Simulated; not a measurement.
# Pr2Pt10, r2SCAN +U: a self-consistent calculation at fixed positions

Program: an electronic-structure code (development build), plane waves with its own PAW datasets. The cell is a known structure type with other elements put in, at an estimated volume. It was generated, and needn't be a real material.

## Input

Lengths are in Å, energies in eV and positions fractional. Keys for the starting density, mixing and convergence are left out.

```yaml
crystal:
  lattice:
    - [5.49126998, 0.0, 0.0]
    - [-2.74563499, 4.75558298, 0.0]
    - [0.0, 0.0, 8.74657511]
  atoms:
    - { symbol: Pr, position: [0.0, 0.0, 0.0], spin: 2.0 }
    - { symbol: Pr, position: [0.0, 0.0, 0.5], spin: 2.0 }
    - { symbol: Pt, position: [0.3333, 0.6667, 0.0] }
    - { symbol: Pt, position: [0.3333, 0.6667, 0.5] }
    - { symbol: Pt, position: [0.6666, 0.3333, 0.0] }
    - { symbol: Pt, position: [0.6666, 0.3333, 0.5] }
    - { symbol: Pt, position: [0.5, 0.0, 0.25] }
    - { symbol: Pt, position: [0.5, 0.0, 0.75] }
    - { symbol: Pt, position: [0.5, 0.5, 0.25] }
    - { symbol: Pt, position: [0.5, 0.5, 0.75] }
    - { symbol: Pt, position: [0.0, 0.5, 0.25] }
    - { symbol: Pt, position: [0.0, 0.5, 0.75] }
kpoints:
  mp_grid: { grid: [4, 4, 2], shift: [0.0, 0.0, 0.0] }
magnetization:
  spin_polarized: true
scf:
  occupations: { method: gaussian, width: 0.0981 }
hamiltonian:
  pseudopotentials: { kind: paw }
  xc: r2scan
  hubbard:
    projectors: all-electron-ortho-atomic
    sites: [{ species: Pr, l: f, u_eff: 5.6 }]
basis:
  ecutwfc: 500
```

## Result

- Free energy: -139273.7271 eV per cell, -11606.1439 eV per atom (its zero depends on the PAW datasets)
- Energy extrapolated to zero smearing: -139273.7113 eV per cell
- Valence electrons: 206
- k-points at the start of the run: 14
- Spin: collinear

Electrons near each atom are the smooth valence density's integral over a sphere (radii in Å: Pr 1.40, Pt 1.40). The spheres may overlap, only waves up to 11 Å⁻¹ are summed, and the values aren't ionic charges. The spin moments are the program's own, from other spheres that don't overlap.

| Atom | Electrons | Spin moment, μB |
|---|---|---|
| Pr 1 | 10.23 | 2.03 |
| Pr 2 | 10.23 | 2.03 |
| Pt 3 | 17.11 | -0.02 |
| Pt 4 | 17.11 | -0.02 |
| Pt 5 | 17.11 | -0.02 |
| Pt 6 | 17.11 | -0.02 |
| Pt 7 | 17.09 | -0.02 |
| Pt 8 | 17.09 | -0.02 |
| Pt 9 | 17.09 | -0.02 |
| Pt 10 | 17.09 | -0.02 |
| Pt 11 | 17.09 | -0.02 |
| Pt 12 | 17.09 | -0.02 |

Long-wave Fourier components of the smooth valence density, as its integral over the cell times exp(-iG·r), in electrons:

| h k l | d, Å | Re | Im |
|---|---|---|---|
| 0 1 0 | 4.756 | -40.7 | 0.00 |
| 1 0 0 | 4.756 | -40.7 | -0.01 |
| 1 -1 0 | 4.756 | -40.7 | -0.01 |
| 0 0 2 | 4.373 | -11.3 | 0.00 |
| 0 1 2 | 3.219 | 12.1 | 0.00 |
| 0 1 -2 | 3.219 | 12.1 | 0.00 |
| 1 0 2 | 3.219 | 12.1 | -0.01 |
| 1 0 -2 | 3.219 | 12.1 | -0.01 |
| 1 -1 2 | 3.219 | 12.1 | -0.01 |
| 1 -1 -2 | 3.219 | 12.1 | -0.01 |
| 1 1 0 | 2.746 | 29.1 | 0.01 |
| 1 -2 0 | 2.746 | 29.1 | 0.01 |
| 2 -1 0 | 2.746 | 29.1 | 0.03 |
| 0 2 0 | 2.378 | 40.5 | 0.00 |

This state isn't known to be the ground state. An open f shell has many self-consistent states, and a run often ends in a higher one.
